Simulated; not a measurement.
# Cu4Rb4O4, PBE: a self-consistent calculation at fixed positions

Program: an electronic-structure code (development build), plane waves with its own PAW datasets. The cell is disordered. It was generated, and needn't be a real material.

## Input

Lengths are in Å, energies in eV and positions fractional. Keys for the starting density, mixing and convergence are left out.

```yaml
crystal:
  lattice:
    - [6.991288, 0.489808, -0.519375]
    - [0.507689, 6.372377, 0.194886]
    - [-0.320382, 0.110548, 6.337235]
  atoms:
    - { symbol: Cu, position: [0.226098, 0.761185, 0.558244] }
    - { symbol: Cu, position: [0.238498, 0.416067, 0.279327] }
    - { symbol: Cu, position: [0.166339, 0.677038, 0.945658] }
    - { symbol: Cu, position: [0.674313, 0.252754, 0.838866] }
    - { symbol: Rb, position: [0.666906, 0.711902, 0.989935] }
    - { symbol: Rb, position: [0.880099, 0.505119, 0.527818] }
    - { symbol: Rb, position: [0.258477, 0.146638, 0.877946] }
    - { symbol: Rb, position: [0.543338, 0.018094, 0.440119] }
    - { symbol: O, position: [0.869791, 0.922006, 0.730339] }
    - { symbol: O, position: [0.96302, 0.957402, 0.002627] }
    - { symbol: O, position: [0.539281, 0.329856, 0.127358] }
    - { symbol: O, position: [0.781086, 0.084674, 0.147464] }
kpoints:
  mp_grid: { grid: [3, 3, 3], shift: [0.0, 0.5, 0.5] }
magnetization:
  spin_polarized: false
scf:
  occupations: { method: fermi_dirac }
  lower_state_search: "off"
hamiltonian:
  pseudopotentials: { kind: paw }
  xc: pbe
basis:
  ecutwfc: 420
```

## Result

- Free energy: -41826.6698 eV per cell, -3485.5558 eV per atom (its zero depends on the PAW datasets)
- Energy extrapolated to zero smearing: -41826.5748 eV per cell
- Valence electrons: 136
- k-points at the start of the run: 14
- Spin: not polarised

Electrons near each atom are the smooth valence density's integral over a sphere (radii in Å: Cu 1.40, Rb 1.40, O 0.95). The spheres may overlap, only waves up to 11 Å⁻¹ are summed, and the values aren't ionic charges.

| Atom | Electrons |
|---|---|
| Cu 1 | 18.14 |
| Cu 2 | 18.14 |
| Cu 3 | 18.22 |
| Cu 4 | 18.19 |
| Rb 5 | 7.52 |
| Rb 6 | 7.48 |
| Rb 7 | 7.52 |
| Rb 8 | 7.54 |
| O 9 | 5.38 |
| O 10 | 5.36 |
| O 11 | 5.41 |
| O 12 | 5.37 |

Long-wave Fourier components of the smooth valence density, as the integral over the cell of the density times exp(-iG·r), in electrons:

| h k l | d, Å | Re | Im |
|---|---|---|---|
| 1 0 0 | 6.893 | 3.86 | -16.6 |
| 0 1 0 | 6.314 | -7.10 | 3.91 |
| 0 0 1 | 6.286 | 17.2 | 10.8 |
| 1 1 0 | 5.057 | 25.0 | 43.6 |
| 1 0 -1 | 4.980 | 13.9 | 7.76 |
| 0 1 1 | 4.602 | -9.27 | 4.16 |
| 1 0 1 | 4.369 | -12.3 | 17.5 |
| 1 -1 0 | 4.337 | -29.9 | -1.64 |
| 0 1 -1 | 4.321 | 11.8 | -23.4 |
| 1 1 -1 | 4.031 | 6.04 | -8.74 |
| 1 1 1 | 3.855 | 19.4 | 38.5 |
| 1 -1 -1 | 3.800 | -12.1 | 16.7 |
| 2 0 0 | 3.446 | -45.6 | -27.7 |
| 1 -1 1 | 3.377 | 33.1 | -23.2 |

This state isn't known to be the ground state.
